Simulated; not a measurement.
# H4Na4Er4, PBE: a self-consistent calculation at fixed positions

Program: an electronic-structure code (development build), plane waves with its own PAW datasets. The cell is a known structure type with other elements put in, at an estimated volume. It was generated, and needn't be a real material.

## Input

Lengths are in Å, energies in eV and positions fractional. Keys for the starting density, mixing and convergence are left out.

```yaml
crystal:
  lattice:
    - [0.0, 6.16970358, 0.0]
    - [3.56208102, 0.0, 0.0]
    - [-1.78104051, 1.02828063, 8.71355177]
  atoms:
    - { symbol: H, position: [0.401, 0.797, 0.594] }
    - { symbol: H, position: [0.901, 0.297, 0.594] }
    - { symbol: H, position: [0.099, 0.703, 0.406] }
    - { symbol: H, position: [0.599, 0.203, 0.406] }
    - { symbol: Na, position: [0.30535, 0.08395, 0.1679] }
    - { symbol: Na, position: [0.80535, 0.58395, 0.1679] }
    - { symbol: Na, position: [0.19465, 0.41605, 0.8321] }
    - { symbol: Na, position: [0.69465, 0.91605, 0.8321] }
    - { symbol: Er, position: [0.441385, 0.675845, 0.35169] }
    - { symbol: Er, position: [0.941385, 0.175845, 0.35169] }
    - { symbol: Er, position: [0.058615, 0.824155, 0.64831] }
    - { symbol: Er, position: [0.558615, 0.324155, 0.64831] }
kpoints:
  mp_grid: { grid: [3, 5, 2], shift: [0.0, 0.0, 0.5] }
magnetization:
  spin_polarized: true
scf:
  occupations: { method: gaussian, width: 0.0128 }
hamiltonian:
  pseudopotentials: { kind: paw }
  xc: pbe
basis:
  ecutwfc: 420
```

## Result

- Free energy: -54351.4665 eV per cell, -4529.2889 eV per atom (its zero depends on the PAW datasets)
- Energy extrapolated to zero smearing: -54351.4647 eV per cell
- Valence electrons: 128
- k-points at the start of the run: 15 (the crystal's symmetry wasn't imposed)
- Spin: collinear
- Total spin moment of the cell: about 0.0 μB

Electrons near each atom are the smooth valence density's integral over a sphere (radii in Å: H 0.66, Na 1.40, Er 1.40). The spheres may overlap, only waves up to 11 Å⁻¹ are summed, and the values aren't ionic charges. The spin moments are the program's own, from other spheres that don't overlap.

| Atom | Electrons | Spin moment, μB |
|---|---|---|
| H 1 | 0.73 | 0.00 |
| H 2 | 0.73 | 0.00 |
| H 3 | 0.73 | 0.00 |
| H 4 | 0.73 | 0.00 |
| Na 5 | 8.60 | 0.00 |
| Na 6 | 8.60 | 0.00 |
| Na 7 | 8.60 | 0.00 |
| Na 8 | 8.60 | 0.00 |
| Er 9 | 20.24 | -2.42 |
| Er 10 | 20.24 | -2.42 |
| Er 11 | 20.24 | 2.42 |
| Er 12 | 20.24 | 2.42 |

Long-wave Fourier components of the smooth valence density, as its integral over the cell times exp(-iG·r), in electrons:

| h k l | d, Å | Re | Im |
|---|---|---|---|
| 0 0 1 | 8.714 | -35.7 | 0.00 |
| 0 0 2 | 4.357 | -34.2 | 0.00 |
| 1 1 0 | 3.064 | 23.8 | 0.00 |
| 1 -1 1 | 3.064 | 23.9 | 0.00 |
| 2 0 0 | 3.064 | 23.8 | 0.00 |
| 1 1 -1 | 3.002 | 7.93 | 0.00 |
| 1 -1 0 | 3.002 | 7.86 | 0.00 |
| 2 0 1 | 3.002 | 7.91 | 0.00 |
| 0 0 3 | 2.905 | 27.9 | 0.00 |
| 2 0 -1 | 2.790 | -77.1 | 0.00 |
| 1 1 1 | 2.790 | -77.1 | 0.00 |
| 1 -1 2 | 2.790 | -77.1 | 0.00 |
| 1 1 -2 | 2.657 | -19.6 | 0.00 |
| 1 -1 -1 | 2.657 | -19.6 | 0.00 |

A later search on this cell and these settings reached a state 1.8 meV per atom lower, so the state above isn't the ground state. An open f shell has many self-consistent states, and a run often ends in a higher one.
